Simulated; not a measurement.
# YPd2Si2, PBE: a self-consistent calculation at fixed positions

Program: an electronic-structure code (development build), plane waves with its own PAW datasets. The cell matches entry 1539347 of the Crystallography Open Database, at 1.003 times its volume per atom.

## Input

Lengths are in Å, energies in eV and positions fractional. Keys for the starting density, mixing and convergence are left out.

```yaml
crystal:
  lattice:
    - [0.0, 4.128598, 0.0]
    - [4.128598, 0.0, 0.0]
    - [2.064299, 2.064299, -4.925292]
  atoms:
    - { symbol: "Y", position: [0.0, 0.0, 0.0] }
    - { symbol: Pd, position: [0.75, 0.25, 0.5] }
    - { symbol: Pd, position: [0.25, 0.75, 0.5] }
    - { symbol: Si, position: [0.375, 0.375, 0.25] }
    - { symbol: Si, position: [0.625, 0.625, 0.75] }
kpoints:
  mp_grid: { grid: [5, 5, 4], shift: [0.5, 0.5, 0.0] }
magnetization:
  spin_polarized: false
scf:
  occupations: { method: fermi_dirac }
  lower_state_search: "off"
hamiltonian:
  pseudopotentials: { kind: paw }
  xc: pbe
basis:
  ecutwfc: 420
```

## Result

- Free energy: -19070.6350 eV per cell, -3814.1270 eV per atom (its zero depends on the PAW datasets)
- Energy extrapolated to zero smearing: -19070.5881 eV per cell
- Valence electrons: 55
- k-points at the start of the run: 33
- Spin: not polarised

Electrons near each atom are the smooth valence density's integral over a sphere (radii in Å: Y 1.40, Pd 1.40, Si 1.40). The spheres may overlap, only waves up to 11 Å⁻¹ are summed, and the values aren't ionic charges.

| Atom | Electrons |
|---|---|
| Y 1 | 8.83 |
| Pd 2 | 17.66 |
| Pd 3 | 17.66 |
| Si 4 | 3.77 |
| Si 5 | 3.77 |

Long-wave Fourier components of the smooth valence density, as its integral over the cell times exp(-iG·r), in electrons:

| h k l | d, Å | Re | Im |
|---|---|---|---|
| 0 0 1 | 4.925 | -22.3 | 0.00 |
| 0 1 0 | 3.808 | 4.04 | 0.00 |
| 0 1 1 | 3.808 | 4.04 | 0.00 |
| 1 0 0 | 3.808 | 4.04 | 0.00 |
| 1 0 1 | 3.808 | 4.04 | 0.00 |
| 1 1 1 | 2.919 | -15.8 | 0.00 |
| 1 -1 0 | 2.919 | -15.8 | 0.00 |
| 0 1 2 | 2.570 | 5.13 | 0.00 |
| 0 1 -1 | 2.570 | 5.12 | 0.00 |
| 1 0 2 | 2.570 | 5.13 | 0.00 |
| 1 0 -1 | 2.570 | 5.12 | 0.00 |
| 1 1 0 | 2.511 | 23.9 | 0.00 |
| 1 1 2 | 2.511 | 23.8 | 0.00 |
| 1 -1 1 | 2.511 | 23.9 | 0.00 |

This state isn't known to be the ground state.
